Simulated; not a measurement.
# NTlCa3, HSE06: a self-consistent calculation at fixed positions

Program: an electronic-structure code (development build), plane waves with its own PAW datasets. The cell is a known structure type with other elements put in, then strained and with its atoms displaced. It was generated, and needn't be a real material.

## Input

Lengths are in Å, energies in eV and positions fractional. Keys for the starting density, mixing and convergence are left out.

```yaml
crystal:
  lattice:
    - [5.095843, 0.062164, 0.050036]
    - [0.062164, 5.154972, -0.096072]
    - [0.050036, -0.096072, 5.038807]
  atoms:
    - { symbol: "N", position: [0.01338, 0.000908, 0.999805] }
    - { symbol: Tl, position: [0.506479, 0.495392, 0.49762] }
    - { symbol: Ca, position: [0.015328, 0.501855, 0.476435] }
    - { symbol: Ca, position: [0.49872, 0.995619, 0.49303] }
    - { symbol: Ca, position: [0.515838, 0.500534, 0.989757] }
kpoints:
  mp_grid: { grid: [3, 2, 3], shift: [0, 0, 0] }
magnetization:
  spin_polarized: false
scf:
  occupations: { method: fermi_dirac }
hamiltonian:
  pseudopotentials: { kind: paw }
  xc: hse06
basis:
  ecutwfc: 420
```

## Result

The hybrid ran on the mesh above. Its free energy and density were then corrected to a 4×4×4 mesh, by adding the change that a PBE run showed between the two meshes.

- Free energy: -17275.7579 eV per cell, -3455.1516 eV per atom (its zero depends on the PAW datasets)
- Valence electrons: 48
- k-points at the start of the run: 10
- Spin: not polarised

Electrons near each atom are the smooth valence density's integral over a sphere (radii in Å: N 1.02, Tl 1.40, Ca 1.40). The spheres may overlap, only waves up to 11 Å⁻¹ are summed, and the values aren't ionic charges.

| Atom | Electrons |
|---|---|
| N 1 | 4.24 |
| Tl 2 | 12.09 |
| Ca 3 | 8.67 |
| Ca 4 | 8.63 |
| Ca 5 | 8.71 |

Long-wave Fourier components of the smooth valence density, as its integral over the cell times exp(-iG·r), in electrons:

| h k l | d, Å | Re | Im |
|---|---|---|---|
| 0 1 0 | 5.151 | -13.6 | 0.00 |
| 1 0 0 | 5.094 | -13.5 | -0.01 |
| 0 0 1 | 5.035 | -13.4 | -1.12 |
| 0 1 -1 | 3.671 | 5.99 | -0.40 |
| 1 1 0 | 3.668 | 6.06 | -0.66 |
| 1 0 1 | 3.618 | 5.97 | -0.31 |
| 1 -1 0 | 3.578 | 5.92 | -0.83 |
| 1 0 -1 | 3.545 | 6.13 | 1.53 |
| 0 1 1 | 3.534 | 5.84 | 0.37 |
| 1 1 -1 | 2.982 | 12.9 | -2.50 |
| 1 -1 1 | 2.974 | 13.2 | 0.42 |
| 1 1 1 | 2.947 | 13.0 | 0.14 |
| 1 -1 -1 | 2.862 | 12.6 | -2.15 |
| 0 2 0 | 2.575 | 23.0 | 0.40 |

This state isn't known to be the ground state.
